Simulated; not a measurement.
# Cl12Ir4, r2SCAN: a self-consistent calculation at fixed positions

Program: an electronic-structure code (development build), plane waves with its own PAW datasets. The cell is strained, with displaced atoms. It was generated, and needn't be a real material.

## Input

Lengths are in Å, energies in eV and positions fractional. Keys for the starting density, mixing and convergence are left out.

```yaml
crystal:
  lattice:
    - [-3.5835, 4.904783, -0.023771]
    - [3.526781, -0.090633, 10.298739]
    - [3.363108, 4.748644, 0.011932]
  atoms:
    - { symbol: Cl, position: [0.261308, 0.069783, 0.469212] }
    - { symbol: Cl, position: [0.799685, 0.086373, 0.986094] }
    - { symbol: Cl, position: [0.951159, 0.417728, 0.803017] }
    - { symbol: Cl, position: [0.454544, 0.427741, 0.257951] }
    - { symbol: Cl, position: [0.753479, 0.930989, 0.574128] }
    - { symbol: Cl, position: [0.187675, 0.942014, 0.020379] }
    - { symbol: Cl, position: [0.004696, 0.564648, 0.218294] }
    - { symbol: Cl, position: [0.551114, 0.577947, 0.727619] }
    - { symbol: Ir, position: [0.040758, 0.073791, 0.220095] }
    - { symbol: Ir, position: [0.199337, 0.418397, 0.05215] }
    - { symbol: Ir, position: [0.959354, 0.932878, 0.790728] }
    - { symbol: Ir, position: [0.790083, 0.589205, 0.933006] }
    - { symbol: Cl, position: [0.341883, 0.244062, 0.8999] }
    - { symbol: Cl, position: [0.918564, 0.254075, 0.334271] }
    - { symbol: Cl, position: [0.661946, 0.747938, 0.10291] }
    - { symbol: Cl, position: [0.080751, 0.745912, 0.672398] }
kpoints:
  mp_grid: { grid: [3, 2, 4], shift: [0.0, 0.5, 0.0] }
magnetization:
  spin_polarized: false
scf:
  occupations: { method: fermi_dirac }
  lower_state_search: "off"
hamiltonian:
  pseudopotentials: { kind: paw }
  xc: r2scan
basis:
  ecutwfc: 500
```

## Result

- Free energy: -60805.2775 eV per cell, -3800.3298 eV per atom (its zero depends on the PAW datasets)
- Energy extrapolated to zero smearing: -60805.2772 eV per cell
- Valence electrons: 152
- k-points at the start of the run: 12
- Spin: not polarised

Electrons near each atom are the smooth valence density's integral over a sphere (radii in Å: Cl 1.28, Ir 1.40). The spheres may overlap, only waves up to 11 Å⁻¹ are summed, and the values aren't ionic charges.

| Atom | Electrons |
|---|---|
| Cl 1 | 6.49 |
| Cl 2 | 6.33 |
| Cl 3 | 6.28 |
| Cl 4 | 6.39 |
| Cl 5 | 6.71 |
| Cl 6 | 6.59 |
| Cl 7 | 6.30 |
| Cl 8 | 6.45 |
| Ir 9 | 16.49 |
| Ir 10 | 16.26 |
| Ir 11 | 16.67 |
| Ir 12 | 16.48 |
| Cl 13 | 6.30 |
| Cl 14 | 6.47 |
| Cl 15 | 6.35 |
| Cl 16 | 6.49 |

Long-wave Fourier components of the smooth valence density, as the integral over the cell of the density times exp(-iG·r), in electrons:

| h k l | d, Å | Re | Im |
|---|---|---|---|
| 0 1 0 | 10.280 | 1.43 | -1.48 |
| 1 -1 0 | 5.560 | 42.5 | -0.62 |
| 1 0 0 | 5.532 | 43.2 | 2.24 |
| 0 1 1 | 5.338 | -39.1 | 0.27 |
| 0 0 1 | 5.319 | 38.2 | 1.99 |
| 0 2 0 | 5.140 | 35.3 | -2.61 |
| 1 0 1 | 4.823 | -4.30 | 0.41 |
| 1 -2 0 | 4.430 | 1.38 | -2.39 |
| 1 1 0 | 4.388 | -0.94 | -2.66 |
| 1 -1 1 | 4.370 | 28.5 | 1.54 |
| 1 1 1 | 4.363 | -25.2 | -0.07 |
| 0 2 1 | 4.312 | 1.12 | 0.36 |
| 0 1 -1 | 4.283 | 3.14 | -1.35 |
| 1 -2 1 | 3.521 | -4.30 | -2.02 |

This state isn't known to be the ground state.
